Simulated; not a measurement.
# KTaO3TlAlF4, r2SCAN: a self-consistent calculation at fixed positions

Program: an electronic-structure code (development build), plane waves with its own PAW datasets. The cell is a stack of two films. It was generated, and needn't be a real material.

## Input

Lengths are in Å, energies in eV and positions fractional. Keys for the starting density, mixing and convergence are left out.

```yaml
crystal:
  lattice:
    - [3.727831, -0.065274, -0.091345]
    - [-0.065274, 3.938263, 0.058133]
    - [-0.259009, 0.164836, 10.843031]
  atoms:
    - { symbol: K, position: [0.959362, 0.39903, 0.103762] }
    - { symbol: Ta, position: [0.449714, 0.900946, 0.298105] }
    - { symbol: O, position: [0.463714, 0.393155, 0.296032] }
    - { symbol: O, position: [0.45371, 0.878975, 0.098403] }
    - { symbol: O, position: [0.950447, 0.892955, 0.303244] }
    - { symbol: Tl, position: [0.165544, 0.938339, 0.923337] }
    - { symbol: Al, position: [0.673142, 0.447225, 0.652526] }
    - { symbol: F, position: [0.188606, 0.457546, 0.654333] }
    - { symbol: F, position: [0.660134, 0.944716, 0.65662] }
    - { symbol: F, position: [0.655242, 0.452208, 0.812123] }
    - { symbol: F, position: [0.675545, 0.462152, 0.510503] }
kpoints:
  mp_grid: { grid: [5, 5, 2], shift: [0.0, 0.5, 0.5] }
magnetization:
  spin_polarized: false
scf:
  occupations: { method: fermi_dirac }
  lower_state_search: "off"
hamiltonian:
  pseudopotentials: { kind: paw }
  xc: r2scan
basis:
  ecutwfc: 500
```

## Result

- Free energy: -28440.1218 eV per cell, -2585.4656 eV per atom (its zero depends on the PAW datasets)
- Energy extrapolated to zero smearing: -28440.1218 eV per cell
- Valence electrons: 84
- k-points at the start of the run: 25
- Spin: not polarised

Electrons near each atom are the smooth valence density's integral over a sphere (radii in Å: K 1.40, Ta 1.40, O 0.95, Tl 1.40, Al 1.40, F 0.96). The spheres may overlap, only waves up to 11 Å⁻¹ are summed, and the values aren't ionic charges.

| Atom | Electrons |
|---|---|
| K 1 | 7.97 |
| Ta 2 | 11.81 |
| O 3 | 5.81 |
| O 4 | 5.67 |
| O 5 | 5.93 |
| Tl 6 | 11.29 |
| Al 7 | 5.22 |
| F 8 | 6.83 |
| F 9 | 6.78 |
| F 10 | 6.79 |
| F 11 | 6.87 |

Long-wave Fourier components of the smooth valence density, as its integral over the cell times exp(-iG·r), in electrons:

| h k l | d, Å | Re | Im |
|---|---|---|---|
| 0 0 1 | 10.830 | 1.62 | -5.22 |
| 0 0 2 | 5.415 | -11.3 | -1.73 |
| 0 1 0 | 3.935 | 0.55 | 4.79 |
| 0 1 1 | 3.733 | 12.7 | -5.86 |
| 1 0 0 | 3.723 | -9.68 | 1.49 |
| 0 1 -1 | 3.665 | 4.17 | 9.96 |
| 0 0 3 | 3.610 | 12.3 | 10.2 |
| 1 0 -1 | 3.574 | 11.9 | -13.1 |
| 1 0 1 | 3.470 | 4.42 | -5.15 |
| 0 1 2 | 3.228 | -5.55 | 5.81 |
| 0 1 -2 | 3.141 | 1.18 | -8.76 |
| 1 0 -2 | 3.139 | 4.63 | 1.16 |
| 1 0 2 | 3.002 | 10.4 | -2.03 |
| 1 -1 0 | 2.750 | -3.64 | -4.29 |

This state isn't known to be the ground state.
